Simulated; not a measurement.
# CH4, r2SCAN: a self-consistent calculation at fixed positions

Program: an electronic-structure code (development build), plane waves with its own PAW datasets. The system is an isolated atom, molecule or cluster in a periodic box.

## Input

Lengths are in Å, energies in eV and positions fractional. Keys for the starting density, mixing and convergence are left out.

```yaml
crystal:
  lattice:
    - [11.954885, 0.0, 0.0]
    - [0.0, 11.933178, 0.0]
    - [0.0, 0.0, 11.854571]
  atoms:
    - { symbol: C, position: [0.485119218, 0.510758935, 0.507542416] }
    - { symbol: H, position: [0.450611561, 0.433226761, 0.504598226] }
    - { symbol: H, position: [0.432440112, 0.566773239, 0.563900533] }
    - { symbol: H, position: [0.567559888, 0.507486725, 0.549009177] }
    - { symbol: H, position: [0.489657863, 0.553302334, 0.436099467] }
kpoints:
  mp_grid: { grid: [1, 1, 1], shift: [0.0, 0.0, 0.0] }
magnetization:
  spin_polarized: false
scf:
  occupations: { method: fermi_dirac }
  lower_state_search: "off"
hamiltonian:
  pseudopotentials: { kind: paw }
  xc: r2scan
total_charge: 1
basis:
  ecutwfc: 500
```

## Result

- Free energy: -303.7723 eV per cell, -60.7545 eV per atom (its zero depends on the PAW datasets)
- Energy extrapolated to zero smearing: -303.6658 eV per cell
- Valence electrons: 7
- k-points at the start of the run: 1
- Spin: not polarised

Electrons near each atom are the smooth valence density's integral over a sphere (radii in Å: C 1.06, H 0.66). The spheres may overlap, only waves up to 11 Å⁻¹ are summed, and the values aren't ionic charges.

| Atom | Electrons |
|---|---|
| C 1 | 4.53 |
| H 2 | 0.93 |
| H 3 | 0.66 |
| H 4 | 0.75 |
| H 5 | 0.96 |

Long-wave Fourier components of the smooth valence density, as its integral over the cell times exp(-iG·r), in electrons:

| h k l | d, Å | Re | Im |
|---|---|---|---|
| 1 0 0 | 11.955 | -6.65 | -0.63 |
| 0 1 0 | 11.933 | -6.64 | 0.51 |
| 0 0 1 | 11.855 | -6.66 | 0.39 |
| 1 1 0 | 8.446 | 6.34 | 0.09 |
| 1 -1 0 | 8.446 | 6.27 | 1.05 |
| 1 0 1 | 8.418 | 6.34 | 0.26 |
| 1 0 -1 | 8.418 | 6.31 | 0.94 |
| 0 1 1 | 8.410 | 6.30 | -0.83 |
| 0 1 -1 | 8.410 | 6.33 | -0.09 |
| 1 1 1 | 6.878 | -6.03 | 0.24 |
| 1 1 -1 | 6.878 | -6.02 | -0.46 |
| 1 -1 1 | 6.878 | -5.99 | -0.68 |
| 1 -1 -1 | 6.878 | -5.97 | -1.29 |
| 2 0 0 | 5.977 | 5.69 | 1.14 |

This state isn't known to be the ground state.
